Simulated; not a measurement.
# Hf2Yb2, PBE: a self-consistent calculation at fixed positions

Program: an electronic-structure code (development build), plane waves with its own PAW datasets. The cell is a known structure type with other elements put in, at an estimated volume. It was generated, and needn't be a real material.

## Input

Lengths are in Å, energies in eV and positions fractional. Keys for the starting density, mixing and convergence are left out.

```yaml
crystal:
  lattice:
    - [0.0, 2.79825772, 2.79825772]
    - [2.79825772, 0.0, 2.79825772]
    - [5.59651544, 5.59651544, 0.0]
  atoms:
    - { symbol: Hf, position: [0.0, 0.0, 0.0] }
    - { symbol: Hf, position: [0.0, 0.0, 0.5] }
    - { symbol: Yb, position: [0.5, 0.5, 0.25] }
    - { symbol: Yb, position: [0.5, 0.5, 0.75] }
kpoints:
  mp_grid: { grid: [6, 6, 3], shift: [0.0, 0.0, 0.5] }
magnetization:
  spin_polarized: true
scf:
  occupations: { method: fermi_dirac }
hamiltonian:
  pseudopotentials: { kind: paw }
  xc: pbe
basis:
  ecutwfc: 420
```

## Result

- Free energy: -59027.0322 eV per cell, -14756.7581 eV per atom (its zero depends on the PAW datasets)
- Energy extrapolated to zero smearing: -59026.9178 eV per cell
- Valence electrons: 100
- k-points at the start of the run: 56 (the crystal's symmetry wasn't imposed)
- Spin: collinear, with every site's spin moment under 0.01 μB

Electrons near each atom are the smooth valence density's integral over a sphere (radii in Å: Hf 1.40, Yb 1.40). The spheres may overlap, only waves up to 11 Å⁻¹ are summed, and the values aren't ionic charges.

| Atom | Electrons |
|---|---|
| Hf 1 | 24.22 |
| Hf 2 | 24.22 |
| Yb 3 | 22.53 |
| Yb 4 | 22.53 |

Long-wave Fourier components of the smooth valence density, as its integral over the cell times exp(-iG·r), in electrons:

| h k l | d, Å | Re | Im |
|---|---|---|---|
| 0 0 2 | 3.231 | 2.16 | 0.00 |
| 0 1 0 | 3.231 | 2.14 | 0.00 |
| 1 0 0 | 3.231 | 2.14 | 0.00 |
| 1 1 2 | 3.231 | 2.14 | 0.00 |
| 0 1 2 | 2.798 | 64.4 | 0.00 |
| 1 0 2 | 2.798 | 64.4 | 0.00 |
| 1 1 0 | 2.798 | 64.4 | 0.00 |
| 0 1 -2 | 1.979 | 47.4 | 0.00 |
| 1 0 -2 | 1.979 | 47.4 | 0.00 |
| 1 1 4 | 1.979 | 47.4 | 0.00 |
| 1 -1 0 | 1.979 | 47.4 | 0.00 |
| 1 2 2 | 1.979 | 47.4 | 0.00 |
| 2 1 2 | 1.979 | 47.4 | 0.00 |
| 0 1 4 | 1.687 | 0.15 | 0.00 |

This state isn't known to be the ground state.
